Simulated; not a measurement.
# Mn2W2O8, r2SCAN: a self-consistent calculation at fixed positions

Program: an electronic-structure code (development build), plane waves with its own PAW datasets. The cell is strained, with displaced atoms. It was generated, and needn't be a real material.

## Input

Lengths are in Å, energies in eV and positions fractional. Keys for the starting density, mixing and convergence are left out.

```yaml
crystal:
  lattice:
    - [4.660547, 0.044047, -0.096531]
    - [0.052562, 5.804263, -0.043075]
    - [-0.195874, -0.038262, 4.896839]
  atoms:
    - { symbol: Mn, position: [0.512463, 0.684985, 0.249953] }
    - { symbol: Mn, position: [0.497798, 0.310913, 0.751] }
    - { symbol: W, position: [0.002812, 0.172163, 0.242679] }
    - { symbol: W, position: [0.993812, 0.821592, 0.749395] }
    - { symbol: O, position: [0.208688, 0.105922, 0.947487] }
    - { symbol: O, position: [0.78605, 0.10303, 0.569013] }
    - { symbol: O, position: [0.788792, 0.892471, 0.054526] }
    - { symbol: O, position: [0.22575, 0.904982, 0.445163] }
    - { symbol: O, position: [0.239428, 0.372775, 0.392784] }
    - { symbol: O, position: [0.749294, 0.372346, 0.109985] }
    - { symbol: O, position: [0.741237, 0.620332, 0.609531] }
    - { symbol: O, position: [0.236239, 0.627676, 0.900042] }
kpoints:
  mp_grid: { grid: [4, 3, 4], shift: [0.0, 0.5, 0.5] }
magnetization:
  spin_polarized: false
scf:
  occupations: { method: fermi_dirac }
  lower_state_search: "off"
hamiltonian:
  pseudopotentials: { kind: paw }
  xc: r2scan
basis:
  ecutwfc: 500
```

## Result

- Free energy: -33150.4153 eV per cell, -2762.5346 eV per atom (its zero depends on the PAW datasets)
- Energy extrapolated to zero smearing: -33150.2115 eV per cell
- Valence electrons: 106
- k-points at the start of the run: 24
- Spin: not polarised

Electrons near each atom are the smooth valence density's integral over a sphere (radii in Å: Mn 1.40, W 1.40, O 0.95). The spheres may overlap, only waves up to 11 Å⁻¹ are summed, and the values aren't ionic charges.

| Atom | Electrons |
|---|---|
| Mn 1 | 14.36 |
| Mn 2 | 14.35 |
| W 3 | 14.05 |
| W 4 | 13.94 |
| O 5 | 5.88 |
| O 6 | 5.81 |
| O 7 | 5.87 |
| O 8 | 5.80 |
| O 9 | 5.85 |
| O 10 | 5.86 |
| O 11 | 5.83 |
| O 12 | 5.87 |

Long-wave Fourier components of the smooth valence density, as the integral over the cell of the density times exp(-iG·r), in electrons:

| h k l | d, Å | Re | Im |
|---|---|---|---|
| 0 1 0 | 5.803 | 2.11 | -0.30 |
| 0 0 1 | 4.891 | 0.83 | 0.18 |
| 1 0 0 | 4.652 | 0.42 | 1.01 |
| 0 1 -1 | 3.767 | -1.11 | -0.30 |
| 0 1 1 | 3.714 | 1.27 | 0.23 |
| 1 1 0 | 3.662 | 18.0 | -0.72 |
| 1 -1 0 | 3.599 | 20.9 | -0.50 |
| 1 0 -1 | 3.478 | 1.31 | 0.01 |
| 1 0 1 | 3.274 | 1.00 | 0.16 |
| 1 1 -1 | 3.014 | 32.4 | 0.45 |
| 1 -1 -1 | 2.953 | -29.5 | 0.92 |
| 0 2 0 | 2.901 | -17.8 | -0.80 |
| 1 1 1 | 2.855 | -30.1 | 1.30 |
| 1 -1 1 | 2.848 | 29.2 | -0.91 |

This state isn't known to be the ground state. Spin polarisation was switched off, and a magnetic state may lie much lower.
